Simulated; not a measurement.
# Mg2S2O8Au, r2SCAN: a self-consistent calculation at fixed positions

Program: an electronic-structure code (development build), plane waves with its own PAW datasets. The cell is a crystal's, with a point defect. It was generated, and needn't be a real material.

## Input

Lengths are in Å, energies in eV and positions fractional. Keys for the starting density, mixing and convergence are left out.

```yaml
crystal:
  lattice:
    - [2.707111, 4.097355, -0.01578]
    - [2.697877, -4.091292, 0.020044]
    - [-0.005353, 0.029529, -6.783385]
  atoms:
    - { symbol: Mg, position: [0.985144, 0.996352, 0.008633] }
    - { symbol: Mg, position: [0.006342, 0.992848, 0.492763] }
    - { symbol: S, position: [0.36968, 0.627606, 0.751252] }
    - { symbol: S, position: [0.62268, 0.362983, 0.246441] }
    - { symbol: O, position: [0.254099, 0.741939, 0.938668] }
    - { symbol: O, position: [0.746359, 0.256294, 0.444991] }
    - { symbol: O, position: [0.755386, 0.255316, 0.064394] }
    - { symbol: O, position: [0.25421, 0.747804, 0.553923] }
    - { symbol: O, position: [0.704771, 0.779573, 0.74855] }
    - { symbol: O, position: [0.289014, 0.217295, 0.252891] }
    - { symbol: O, position: [0.777007, 0.717661, 0.248457] }
    - { symbol: O, position: [0.23084, 0.27937, 0.744507] }
    - { symbol: Au, position: [0.778556, 0.373899, 0.806233] }
kpoints:
  mp_grid: { grid: [4, 4, 3], shift: [0.0, 0.0, 0.0] }
magnetization:
  spin_polarized: false
scf:
  occupations: { method: fermi_dirac }
  lower_state_search: "off"
hamiltonian:
  pseudopotentials: { kind: paw }
  xc: r2scan
basis:
  ecutwfc: 500
```

## Result

- Free energy: -23370.9220 eV per cell, -1797.7632 eV per atom (its zero depends on the PAW datasets)
- Energy extrapolated to zero smearing: -23370.8931 eV per cell
- Valence electrons: 99
- k-points at the start of the run: 26
- Spin: not polarised

Electrons near each atom are the smooth valence density's integral over a sphere (radii in Å: Mg 1.40, S 1.32, O 0.95, Au 1.40). The spheres may overlap, only waves up to 11 Å⁻¹ are summed, and the values aren't ionic charges.

| Atom | Electrons |
|---|---|
| Mg 1 | 9.20 |
| Mg 2 | 9.17 |
| S 3 | 8.47 |
| S 4 | 8.34 |
| O 5 | 5.84 |
| O 6 | 5.75 |
| O 7 | 6.04 |
| O 8 | 5.75 |
| O 9 | 5.97 |
| O 10 | 5.94 |
| O 11 | 5.84 |
| O 12 | 5.87 |
| Au 13 | 18.36 |

Long-wave Fourier components of the smooth valence density, as its integral over the cell times exp(-iG·r), in electrons:

| h k l | d, Å | Re | Im |
|---|---|---|---|
| 0 0 1 | 6.783 | 5.45 | 15.0 |
| 1 0 0 | 4.516 | 12.3 | 15.1 |
| 0 1 0 | 4.506 | -0.05 | -10.3 |
| 1 -1 0 | 4.094 | 1.39 | -8.16 |
| 1 0 1 | 3.765 | 0.17 | 7.11 |
| 0 1 -1 | 3.764 | -1.19 | 6.66 |
| 1 0 -1 | 3.753 | 1.93 | 4.90 |
| 0 1 1 | 3.743 | -5.93 | -13.2 |
| 1 -1 1 | 3.519 | -10.1 | -11.9 |
| 1 -1 -1 | 3.492 | 2.58 | 9.79 |
| 0 0 2 | 3.392 | -5.50 | 7.88 |
| 0 1 -2 | 2.718 | 16.9 | 11.6 |
| 1 0 2 | 2.716 | 9.25 | -6.80 |
| 1 0 -2 | 2.707 | 21.4 | -8.69 |

This state isn't known to be the ground state.
